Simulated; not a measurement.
# Br4Os, PBE: a self-consistent calculation at fixed positions

Program: an electronic-structure code (development build), plane waves with its own PAW datasets. The cell is a known structure type with other elements put in, then strained and with its atoms displaced. It was generated, and needn't be a real material.

## Input

Lengths are in Å, energies in eV and positions fractional. Keys for the starting density, mixing and convergence are left out.

```yaml
crystal:
  lattice:
    - [4.168612, 4.335208, 0.04886]
    - [4.102018, -4.27179, -0.011126]
    - [-0.016942, -0.025648, -3.717793]
  atoms:
    - { symbol: Br, position: [0.175968, 0.767759, 0.483222] }
    - { symbol: Br, position: [0.808502, 0.175269, 0.517727] }
    - { symbol: Os, position: [0.024348, 0.99009, 0.994268] }
    - { symbol: Br, position: [0.276332, 0.297878, 0.015572] }
    - { symbol: Br, position: [0.70263, 0.706868, 0.021783] }
kpoints:
  mp_grid: { grid: [3, 3, 5], shift: [0.5, 0.0, 0.0] }
magnetization:
  spin_polarized: false
scf:
  occupations: { method: fermi_dirac }
  lower_state_search: "off"
hamiltonian:
  pseudopotentials: { kind: paw }
  xc: pbe
basis:
  ecutwfc: 420
```

## Result

- Free energy: -22517.3259 eV per cell, -4503.4652 eV per atom (its zero depends on the PAW datasets)
- Energy extrapolated to zero smearing: -22517.2314 eV per cell
- Valence electrons: 44
- k-points at the start of the run: 23
- Spin: not polarised

Electrons near each atom are the smooth valence density's integral over a sphere (radii in Å: Br 1.40, Os 1.40). The spheres may overlap, only waves up to 11 Å⁻¹ are summed, and the values aren't ionic charges.

| Atom | Electrons |
|---|---|
| Br 1 | 6.17 |
| Br 2 | 6.13 |
| Os 3 | 14.88 |
| Br 4 | 6.16 |
| Br 5 | 6.06 |

Long-wave Fourier components of the smooth valence density, as its integral over the cell times exp(-iG·r), in electrons:

| h k l | d, Å | Re | Im |
|---|---|---|---|
| 1 0 0 | 6.009 | 15.3 | -1.93 |
| 0 1 0 | 5.918 | 13.5 | 1.48 |
| 1 -1 0 | 4.303 | 13.8 | -0.92 |
| 1 1 0 | 4.135 | 12.1 | 0.38 |
| 0 0 1 | 3.717 | 10.8 | -0.48 |
| 1 0 -1 | 3.184 | 5.98 | -2.18 |
| 0 1 1 | 3.152 | 6.73 | 0.96 |
| 0 1 -1 | 3.143 | 5.29 | -0.35 |
| 1 0 1 | 3.139 | 5.04 | -1.19 |
| 2 0 0 | 3.004 | -0.13 | -3.75 |
| 0 2 0 | 2.959 | -0.04 | -0.30 |
| 1 -1 -1 | 2.832 | 17.2 | -1.69 |
| 1 -1 1 | 2.794 | 16.3 | -2.14 |
| 1 1 -1 | 2.777 | -0.58 | -2.87 |

This state isn't known to be the ground state.
